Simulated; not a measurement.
# Ca2Ag2Cs, PBE: a self-consistent calculation at fixed positions

Program: an electronic-structure code (development build), plane waves with its own PAW datasets. The cell is a known structure type with other elements put in, at an estimated volume. It was generated, and needn't be a real material.

## Input

Lengths are in Å, energies in eV and positions fractional. Keys for the starting density, mixing and convergence are left out.

```yaml
crystal:
  lattice:
    - [0.0, 4.719986, 0.0]
    - [4.719986, 0.0, 0.0]
    - [2.359993, 2.359993, -5.989631]
  atoms:
    - { symbol: Ca, position: [0.378, 0.378, 0.244] }
    - { symbol: Ca, position: [0.622, 0.622, 0.756] }
    - { symbol: Ag, position: [0.75, 0.25, 0.5] }
    - { symbol: Ag, position: [0.25, 0.75, 0.5] }
    - { symbol: Cs, position: [0.0, 0.0, 0.0] }
kpoints:
  mp_grid: { grid: [4, 4, 3], shift: [0.0, 0.0, 0.5] }
magnetization:
  spin_polarized: false
scf:
  occupations: { method: fermi_dirac }
  lower_state_search: "off"
hamiltonian:
  pseudopotentials: { kind: paw }
  xc: pbe
basis:
  ecutwfc: 420
```

## Result

- Free energy: -24483.2080 eV per cell, -4896.6416 eV per atom (its zero depends on the PAW datasets)
- Energy extrapolated to zero smearing: -24483.1403 eV per cell
- Valence electrons: 67
- k-points at the start of the run: 17
- Spin: not polarised

Electrons near each atom are the smooth valence density's integral over a sphere (radii in Å: Ca 1.40, Ag 1.40, Cs 1.40). The spheres may overlap, only waves up to 11 Å⁻¹ are summed, and the values aren't ionic charges.

| Atom | Electrons |
|---|---|
| Ca 1 | 8.63 |
| Ca 2 | 8.63 |
| Ag 3 | 18.14 |
| Ag 4 | 18.14 |
| Cs 5 | 6.72 |

Long-wave Fourier components of the smooth valence density, as its integral over the cell times exp(-iG·r), in electrons:

| h k l | d, Å | Re | Im |
|---|---|---|---|
| 0 0 1 | 5.990 | -26.9 | 0.00 |
| 0 1 0 | 4.391 | -5.24 | 0.00 |
| 0 1 1 | 4.391 | -5.24 | 0.00 |
| 1 0 0 | 4.391 | -5.24 | 0.00 |
| 1 0 1 | 4.391 | -5.24 | 0.00 |
| 1 1 1 | 3.337 | -11.4 | 0.00 |
| 1 -1 0 | 3.337 | -11.4 | 0.00 |
| 0 1 2 | 3.049 | 10.6 | 0.00 |
| 0 1 -1 | 3.049 | 10.6 | 0.00 |
| 1 0 2 | 3.049 | 10.6 | 0.00 |
| 1 0 -1 | 3.049 | 10.6 | 0.00 |
| 0 0 2 | 2.995 | 17.0 | 0.00 |
| 1 1 0 | 2.916 | 27.8 | 0.00 |
| 1 1 2 | 2.916 | 27.8 | 0.00 |

This state isn't known to be the ground state.
